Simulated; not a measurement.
# SnScNi2, a composed functional: a self-consistent calculation at fixed positions

Program: an electronic-structure code (development build), plane waves with its own PAW datasets. The cell matches entry 1522180 of the Crystallography Open Database, at 1.046 times its volume per atom.

## Input

Lengths are in Å, energies in eV and positions fractional. Keys for the starting density, mixing and convergence are left out.

```yaml
crystal:
  lattice:
    - [0.0, 3.160892, 3.160892]
    - [3.160892, 0.0, 3.160892]
    - [3.160892, 3.160892, 0.0]
  atoms:
    - { symbol: Sn, position: [0.0, 0.0, 0.0] }
    - { symbol: Sc, position: [0.5, 0.5, 0.5] }
    - { symbol: Ni, position: [0.25, 0.25, 0.25], spin: 2.0 }
    - { symbol: Ni, position: [0.75, 0.75, 0.75], spin: 2.0 }
kpoints:
  mp_grid: { grid: [5, 5, 5], shift: [0, 0, 0] }
magnetization:
  spin_polarized: true
scf:
  occupations: { method: gaussian, width: 0.0342 }
hamiltonian:
  pseudopotentials: { kind: paw }
  xc:
    exchange: pbe
    correlation: pbe
    exx: { coeff: 0.394, omega: 0.3 }
basis:
  ecutwfc: 420
```

## Result

- Free energy: -19843.2592 eV per cell, -4960.8148 eV per atom (its zero depends on the PAW datasets)
- Energy extrapolated to zero smearing: -19843.2588 eV per cell
- Valence electrons: 61
- k-points at the start of the run: 10
- Spin: collinear
- Total spin moment of the cell: about 1.4 μB

Electrons near each atom are the smooth valence density's integral over a sphere (radii in Å: Sn 1.40, Sc 1.40, Ni 1.38). The spheres may overlap, only waves up to 11 Å⁻¹ are summed, and the values aren't ionic charges. The spin moments are the program's own, from other spheres that don't overlap.

| Atom | Electrons | Spin moment, μB |
|---|---|---|
| Sn 1 | 12.43 | 0.03 |
| Sc 2 | 9.59 | -0.14 |
| Ni 3 | 17.69 | 0.87 |
| Ni 4 | 17.69 | 0.87 |

Long-wave Fourier components of the smooth valence density, as its integral over the cell times exp(-iG·r), in electrons:

| h k l | d, Å | Re | Im |
|---|---|---|---|
| 0 0 1 | 3.650 | 2.22 | 0.00 |
| 0 1 0 | 3.650 | 2.22 | 0.00 |
| 1 0 0 | 3.650 | 2.22 | 0.00 |
| 1 1 1 | 3.650 | 2.22 | 0.00 |
| 0 1 1 | 3.161 | -12.9 | 0.00 |
| 1 0 1 | 3.161 | -13.0 | 0.00 |
| 1 1 0 | 3.161 | -13.0 | 0.00 |
| 0 1 -1 | 2.235 | 33.6 | 0.00 |
| 1 0 -1 | 2.235 | 33.5 | 0.00 |
| 1 1 2 | 2.235 | 33.5 | 0.00 |
| 1 2 1 | 2.235 | 33.5 | 0.00 |
| 1 -1 0 | 2.235 | 33.5 | 0.00 |
| 2 1 1 | 2.235 | 33.6 | 0.00 |
| 0 1 2 | 1.906 | 1.10 | 0.00 |

This state isn't known to be the ground state.
